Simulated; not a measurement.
# OsTb2Ga5, r2SCAN: a self-consistent calculation at fixed positions

Program: an electronic-structure code (development build), plane waves with its own PAW datasets. The system is an isolated atom, molecule or cluster in a periodic box.

## Input

Lengths are in Å, energies in eV and positions fractional. Keys for the starting density, mixing and convergence are left out.

```yaml
crystal:
  lattice:
    - [12.344456, 0.0, 0.0]
    - [0.0, 10.502229, 0.0]
    - [0.0, 0.0, 12.116394]
  atoms:
    - { symbol: Os, position: [0.503765109, 0.497161935, 0.498217663], spin: 2 }
    - { symbol: Tb, position: [0.707130867, 0.655757822, 0.448920876], spin: 6 }
    - { symbol: Ga, position: [0.564555972, 0.54263347, 0.298381701] }
    - { symbol: Ga, position: [0.61775822, 0.587167406, 0.658733066] }
    - { symbol: Ga, position: [0.673598885, 0.386398259, 0.423019446] }
    - { symbol: Tb, position: [0.292869133, 0.344242178, 0.548342899], spin: 6 }
    - { symbol: Ga, position: [0.445370596, 0.456183556, 0.701618299] }
    - { symbol: Ga, position: [0.386786591, 0.414097609, 0.343412123] }
kpoints:
  mp_grid: { grid: [1, 1, 1], shift: [0.0, 0.0, 0.0] }
magnetization:
  spin_polarized: true
scf:
  occupations: { method: fermi_dirac, width: 0.0378 }
hamiltonian:
  pseudopotentials: { kind: paw }
  xc: r2scan
basis:
  ecutwfc: 500
```

## Result

- Free energy: -50252.3650 eV per cell, -6281.5456 eV per atom (its zero depends on the PAW datasets)
- Energy extrapolated to zero smearing: -50252.3508 eV per cell
- Valence electrons: 119
- k-points at the start of the run: 1
- Spin: collinear
- Total spin moment of the cell: about 13.0 μB

Electrons near each atom are the smooth valence density's integral over a sphere (radii in Å: Os 1.40, Tb 1.40, Ga 1.40). The spheres may overlap, only waves up to 11 Å⁻¹ are summed, and the values aren't ionic charges. The spin moments are the program's own, from other spheres that don't overlap.

| Atom | Electrons | Spin moment, μB |
|---|---|---|
| Os 1 | 14.84 | 0.00 |
| Tb 2 | 16.76 | 5.87 |
| Ga 3 | 12.00 | 0.02 |
| Ga 4 | 11.91 | 0.00 |
| Ga 5 | 11.88 | 0.04 |
| Tb 6 | 16.72 | 5.84 |
| Ga 7 | 11.89 | 0.00 |
| Ga 8 | 11.94 | 0.03 |

Long-wave Fourier components of the smooth valence density, as its integral over the cell times exp(-iG·r), in electrons:

| h k l | d, Å | Re | Im |
|---|---|---|---|
| 1 0 0 | 12.345 | -73.9 | 12.7 |
| 0 0 1 | 12.116 | -82.4 | -6.29 |
| 0 1 0 | 10.502 | -90.7 | -8.49 |
| 1 0 1 | 8.647 | 56.2 | -7.58 |
| 1 0 -1 | 8.647 | 35.9 | -12.9 |
| 1 1 0 | 7.999 | 31.1 | -5.47 |
| 1 -1 0 | 7.999 | 92.8 | -13.6 |
| 0 1 1 | 7.936 | 60.3 | 12.1 |
| 0 1 -1 | 7.936 | 59.3 | 2.77 |
| 1 1 1 | 6.676 | -18.1 | -0.86 |
| 1 1 -1 | 6.676 | -8.96 | 9.21 |
| 1 -1 1 | 6.676 | -68.8 | 12.2 |
| 1 -1 -1 | 6.676 | -54.2 | 10.1 |
| 2 0 0 | 6.172 | -0.56 | -11.2 |

This state isn't known to be the ground state.
